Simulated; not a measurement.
# Se6Cr2Ge2, r2SCAN with spin-orbit coupling: a self-consistent calculation at fixed positions

Program: an electronic-structure code (development build), plane waves with its own PAW datasets. The cell is a known structure type with other elements put in, then strained and with its atoms displaced. It was generated, and needn't be a real material.

## Input

Lengths are in Å, energies in eV and positions fractional. Keys for the starting density, mixing and convergence are left out.

```yaml
crystal:
  lattice:
    - [6.551932, -0.127238, -0.093538]
    - [-3.386157, 5.654317, 0.020587]
    - [-3.406311, 1.896927, 6.317521]
  atoms:
    - { symbol: Se, position: [0.92791, 0.720812, 0.744393] }
    - { symbol: Se, position: [0.304626, 0.494967, 0.728305] }
    - { symbol: Se, position: [0.499239, 0.092257, 0.726668] }
    - { symbol: Se, position: [0.046014, 0.292977, 0.215695] }
    - { symbol: Se, position: [0.696886, 0.528173, 0.240891] }
    - { symbol: Se, position: [0.45441, 0.895361, 0.271697] }
    - { symbol: Cr, position: [0.314383, 0.625486, 0.018034] }
    - { symbol: Cr, position: [0.702589, 0.33097, 0.006928] }
    - { symbol: Ge, position: [0.118479, 0.972707, 0.182191] }
    - { symbol: Ge, position: [0.952724, 0.06865, 0.813466] }
kpoints:
  mp_grid: { grid: [4, 4, 3], shift: [0.5, 0.5, 0.5] }
magnetization:
  noncollinear: true
  spin_orbit: true
scf:
  occupations: { method: fermi_dirac, width: 0.1205 }
hamiltonian:
  pseudopotentials: { kind: paw_fr }
  xc: r2scan
basis:
  ecutwfc: 500
```

## Result

- Free energy: -48212.0325 eV per cell, -4821.2033 eV per atom (its zero depends on the PAW datasets)
- Energy extrapolated to zero smearing: -48211.7560 eV per cell
- Valence electrons: 152
- k-points at the start of the run: 24
- Spin: spinor wavefunctions, with every site's spin moment under 0.01 μB

Electrons near each atom are the smooth valence density's integral over a sphere (radii in Å: Se 1.40, Cr 1.40, Ge 1.40). The spheres may overlap, only waves up to 11 Å⁻¹ are summed, and the values aren't ionic charges.

| Atom | Electrons |
|---|---|
| Se 1 | 14.99 |
| Se 2 | 14.89 |
| Se 3 | 14.82 |
| Se 4 | 15.35 |
| Se 5 | 14.92 |
| Se 6 | 15.06 |
| Cr 7 | 13.24 |
| Cr 8 | 13.43 |
| Ge 9 | 13.06 |
| Ge 10 | 12.86 |

Long-wave Fourier components of the smooth valence density, as its integral over the cell times exp(-iG·r), in electrons:

| h k l | d, Å | Re | Im |
|---|---|---|---|
| 0 0 1 | 6.277 | 32.3 | -1.61 |
| 1 -1 -1 | 5.529 | -2.57 | -2.53 |
| 0 1 0 | 5.372 | -2.75 | -1.79 |
| 1 0 0 | 5.284 | 1.48 | -5.98 |
| 1 -1 0 | 4.862 | -5.04 | -0.42 |
| 1 0 -1 | 4.848 | 5.54 | -1.52 |
| 0 1 1 | 4.783 | -8.42 | -4.12 |
| 1 -1 -2 | 3.679 | -6.88 | 5.01 |
| 0 1 -1 | 3.619 | -5.95 | -7.29 |
| 1 0 1 | 3.539 | 6.53 | 2.22 |
| 1 -2 -1 | 3.294 | 1.24 | -6.46 |
| 2 -1 -1 | 3.273 | 6.23 | -9.47 |
| 1 1 0 | 3.184 | 13.2 | -9.05 |
| 1 0 -2 | 3.162 | 0.81 | 4.78 |

A later search on this cell and these settings reached a lower state, so the state above isn't the ground state.
